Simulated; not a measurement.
# S8F8Tb8, a composed functional: a self-consistent calculation at fixed positions

Program: an electronic-structure code (development build), plane waves with its own PAW datasets. The cell is disordered. It was generated, and needn't be a real material.

## Input

Lengths are in Å, energies in eV and positions fractional. Keys for the starting density, mixing and convergence are left out.

```yaml
crystal:
  lattice:
    - [6.35222, 0.936444, 0.282319]
    - [-0.673168, 7.165433, -0.34476]
    - [-0.856061, -0.332796, 8.608769]
  atoms:
    - { symbol: S, position: [0.364374, 0.858919, 0.89067] }
    - { symbol: S, position: [0.435752, 0.078335, 0.356665] }
    - { symbol: S, position: [0.173071, 0.742001, 0.532679] }
    - { symbol: S, position: [0.507537, 0.471263, 0.803181] }
    - { symbol: S, position: [0.634493, 0.883682, 0.057009] }
    - { symbol: S, position: [0.252028, 0.039755, 0.559027] }
    - { symbol: S, position: [0.188777, 0.315813, 0.03665] }
    - { symbol: S, position: [0.084823, 0.907763, 0.734596] }
    - { symbol: F, position: [0.25893, 0.054172, 0.029581] }
    - { symbol: F, position: [0.654953, 0.692922, 0.87085] }
    - { symbol: F, position: [0.198862, 0.144043, 0.199478] }
    - { symbol: F, position: [0.667358, 0.924128, 0.411172] }
    - { symbol: F, position: [0.226646, 0.861788, 0.11007] }
    - { symbol: F, position: [0.271272, 0.867533, 0.29725] }
    - { symbol: F, position: [0.492846, 0.23655, 0.546987] }
    - { symbol: F, position: [0.788335, 0.054601, 0.95129] }
    - { symbol: Tb, position: [0.643264, 0.947164, 0.690453] }
    - { symbol: Tb, position: [0.920691, 0.738984, 0.271032] }
    - { symbol: Tb, position: [0.174282, 0.379337, 0.420001] }
    - { symbol: Tb, position: [0.767955, 0.208088, 0.215813] }
    - { symbol: Tb, position: [0.986417, 0.263704, 0.740274] }
    - { symbol: Tb, position: [0.676562, 0.522723, 0.521496] }
    - { symbol: Tb, position: [0.035453, 0.647786, 0.924576] }
    - { symbol: Tb, position: [0.448429, 0.5843, 0.174498] }
kpoints:
  mp_grid: { grid: [3, 3, 2], shift: [0.0, 0.0, 0.5] }
magnetization:
  spin_polarized: false
scf:
  occupations: { method: fermi_dirac, width: 0.0124 }
  lower_state_search: "off"
hamiltonian:
  pseudopotentials: { kind: paw }
  xc:
    exchange: { pbe: { weight: 1.0, kappa: 0.486, mu: 0.1036 } }
    correlation: pbe
basis:
  ecutwfc: 420
```

## Result

- Free energy: -91696.7095 eV per cell, -3820.6962 eV per atom (its zero depends on the PAW datasets)
- Energy extrapolated to zero smearing: -91696.6128 eV per cell
- Valence electrons: 256
- k-points at the start of the run: 9
- Spin: not polarised

Electrons near each atom are the smooth valence density's integral over a sphere (radii in Å: S 1.32, F 0.96, Tb 1.40). The spheres may overlap, only waves up to 11 Å⁻¹ are summed, and the values aren't ionic charges.

| Atom | Electrons |
|---|---|
| S 1 | 5.73 |
| S 2 | 5.80 |
| S 3 | 5.55 |
| S 4 | 5.22 |
| S 5 | 5.67 |
| S 6 | 5.74 |
| S 7 | 5.50 |
| S 8 | 5.86 |
| F 9 | 6.87 |
| F 10 | 6.75 |
| F 11 | 6.80 |
| F 12 | 6.72 |
| F 13 | 6.85 |
| F 14 | 6.80 |
| F 15 | 6.72 |
| F 16 | 6.70 |
| Tb 17 | 16.99 |
| Tb 18 | 17.03 |
| Tb 19 | 17.06 |
| Tb 20 | 16.91 |
| Tb 21 | 17.02 |
| Tb 22 | 16.97 |
| Tb 23 | 17.05 |
| Tb 24 | 16.97 |

Long-wave Fourier components of the smooth valence density, as its integral over the cell times exp(-iG·r), in electrons:

| h k l | d, Å | Re | Im |
|---|---|---|---|
| 0 0 1 | 8.619 | -2.23 | -18.0 |
| 0 1 0 | 7.176 | 6.64 | 11.1 |
| 1 0 0 | 6.409 | 5.54 | 3.09 |
| 0 1 -1 | 5.727 | 6.42 | 13.8 |
| 0 1 1 | 5.325 | 13.7 | 24.9 |
| 1 0 -1 | 5.287 | 28.5 | -14.4 |
| 1 0 1 | 5.010 | -2.96 | -4.42 |
| 1 1 0 | 4.894 | -10.6 | -4.25 |
| 1 -1 0 | 4.674 | -1.49 | 9.38 |
| 1 1 -1 | 4.436 | 6.71 | 15.0 |
| 0 0 2 | 4.309 | -15.2 | -1.46 |
| 1 -1 1 | 4.121 | -21.9 | 1.14 |
| 1 -1 -1 | 4.097 | 6.01 | 9.62 |
| 1 1 1 | 4.095 | 25.6 | -13.9 |

This state isn't known to be the ground state.
